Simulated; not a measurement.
# Sm2S2, PBE: a self-consistent calculation at fixed positions

Program: an electronic-structure code (development build), plane waves with its own PAW datasets. The cell is a known structure type with other elements put in, at an estimated volume. It was generated, and needn't be a real material.

## Input

Lengths are in Å, energies in eV and positions fractional. Keys for the starting density, mixing and convergence are left out.

```yaml
crystal:
  lattice:
    - [0.0, 5.50634832, 5.50634832]
    - [2.75317416, 0.0, 2.75317416]
    - [2.75317416, 2.75317416, 0.0]
  atoms:
    - { symbol: Sm, position: [0.25, 0.5, 0.5] }
    - { symbol: Sm, position: [0.75, 0.5, 0.5] }
    - { symbol: S, position: [0.0, 0.0, 0.0] }
    - { symbol: S, position: [0.5, 0.0, 0.0] }
kpoints:
  mp_grid: { grid: [3, 6, 6], shift: [0.5, 0.0, 0.0] }
magnetization:
  spin_polarized: true
scf:
  occupations: { method: fermi_dirac }
hamiltonian:
  pseudopotentials: { kind: paw }
  xc: pbe
basis:
  ecutwfc: 420
```

## Result

- Free energy: -18301.5286 eV per cell, -4575.3822 eV per atom (its zero depends on the PAW datasets)
- Energy extrapolated to zero smearing: -18301.3111 eV per cell
- Valence electrons: 44
- k-points at the start of the run: 56 (the crystal's symmetry wasn't imposed)
- Spin: collinear
- Total spin moment of the cell: about 11.6 μB

Electrons near each atom are the smooth valence density's integral over a sphere (radii in Å: Sm 1.40, S 1.32). The spheres may overlap, only waves up to 11 Å⁻¹ are summed, and the values aren't ionic charges. The spin moments are the program's own, from other spheres that don't overlap.

| Atom | Electrons | Spin moment, μB |
|---|---|---|
| Sm 1 | 13.91 | 5.49 |
| Sm 2 | 13.91 | 5.49 |
| S 3 | 5.57 | -0.06 |
| S 4 | 5.57 | -0.06 |

Long-wave Fourier components of the smooth valence density, as its integral over the cell times exp(-iG·r), in electrons:

| h k l | d, Å | Re | Im |
|---|---|---|---|
| 0 0 1 | 3.179 | -12.6 | 0.00 |
| 0 1 0 | 3.179 | -12.6 | 0.00 |
| 2 0 0 | 3.179 | -12.6 | 0.00 |
| 2 1 1 | 3.179 | -12.6 | 0.00 |
| 0 1 1 | 2.753 | 20.6 | 0.00 |
| 2 0 1 | 2.753 | 20.6 | 0.00 |
| 2 1 0 | 2.753 | 20.6 | 0.00 |
| 0 1 -1 | 1.947 | 11.2 | 0.00 |
| 2 0 -1 | 1.947 | 11.2 | 0.00 |
| 2 1 2 | 1.947 | 11.2 | 0.00 |
| 2 2 1 | 1.947 | 11.2 | 0.00 |
| 2 -1 0 | 1.947 | 11.2 | 0.00 |
| 4 1 1 | 1.947 | 11.2 | 0.00 |
| 2 1 -1 | 1.660 | -6.68 | 0.00 |

This state isn't known to be the ground state. An open f shell has many self-consistent states, and a run often ends in a higher one.
